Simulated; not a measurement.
# Cs2As4Cu2, a composed functional: a self-consistent calculation at fixed positions

Program: an electronic-structure code (development build), plane waves with its own PAW datasets. The cell is a known structure type with other elements put in, then strained and with its atoms displaced. It was generated, and needn't be a real material.

## Input

Lengths are in Å, energies in eV and positions fractional. Keys for the starting density, mixing and convergence are left out.

```yaml
crystal:
  lattice:
    - [4.307347, -0.096294, -0.006392]
    - [-0.096294, 4.17696, 0.084365]
    - [-0.016209, 0.213956, 10.267117]
  atoms:
    - { symbol: Cs, position: [0.221318, 0.246971, 0.238216] }
    - { symbol: Cs, position: [0.76687, 0.760343, 0.759428] }
    - { symbol: As, position: [0.756248, 0.24605, 0.999386] }
    - { symbol: As, position: [0.257665, 0.747576, 0.000454] }
    - { symbol: As, position: [0.747786, 0.750784, 0.338336] }
    - { symbol: As, position: [0.231552, 0.251284, 0.662386] }
    - { symbol: Cu, position: [0.759019, 0.24957, 0.506285] }
    - { symbol: Cu, position: [0.250343, 0.738643, 0.497155] }
kpoints:
  mp_grid: { grid: [4, 4, 2], shift: [0.5, 0.0, 0.5] }
magnetization:
  spin_polarized: false
scf:
  occupations: { method: cold, width: 0.1267 }
  lower_state_search: "off"
hamiltonian:
  pseudopotentials: { kind: paw }
  xc:
    exchange: { pbe: { weight: 1.0, kappa: 0.552, mu: 0.1015 } }
    correlation: lyp
basis:
  ecutwfc: 420
```

## Result

- Free energy: -43407.4822 eV per cell, -5425.9353 eV per atom (its zero depends on the PAW datasets)
- Energy extrapolated to zero smearing: -43407.4748 eV per cell
- Valence electrons: 116
- k-points at the start of the run: 16
- Spin: not polarised

Electrons near each atom are the smooth valence density's integral over a sphere (radii in Å: Cs 1.40, As 1.40, Cu 1.40). The spheres may overlap, only waves up to 11 Å⁻¹ are summed, and the values aren't ionic charges.

| Atom | Electrons |
|---|---|
| Cs 1 | 6.80 |
| Cs 2 | 6.80 |
| As 3 | 13.75 |
| As 4 | 13.75 |
| As 5 | 13.93 |
| As 6 | 13.96 |
| Cu 7 | 18.33 |
| Cu 8 | 18.32 |

Long-wave Fourier components of the smooth valence density, as its integral over the cell times exp(-iG·r), in electrons:

| h k l | d, Å | Re | Im |
|---|---|---|---|
| 0 0 1 | 10.261 | -22.2 | 0.46 |
| 0 0 2 | 5.130 | 36.5 | -0.84 |
| 1 0 0 | 4.304 | 3.47 | 0.11 |
| 0 1 0 | 4.171 | -0.63 | -0.05 |
| 1 0 -1 | 3.971 | -11.2 | -1.10 |
| 1 0 1 | 3.967 | 8.19 | 0.88 |
| 0 1 1 | 3.920 | 13.0 | 0.03 |
| 0 1 -1 | 3.810 | -10.5 | -0.17 |
| 0 0 3 | 3.420 | 11.2 | 0.84 |
| 0 1 2 | 3.303 | -22.8 | 0.18 |
| 1 0 -2 | 3.300 | 17.5 | 1.30 |
| 1 0 2 | 3.295 | -19.0 | -1.40 |
| 0 1 -2 | 3.174 | 19.8 | -0.02 |
| 1 -1 0 | 3.066 | -23.1 | 5.08 |

This state isn't known to be the ground state.
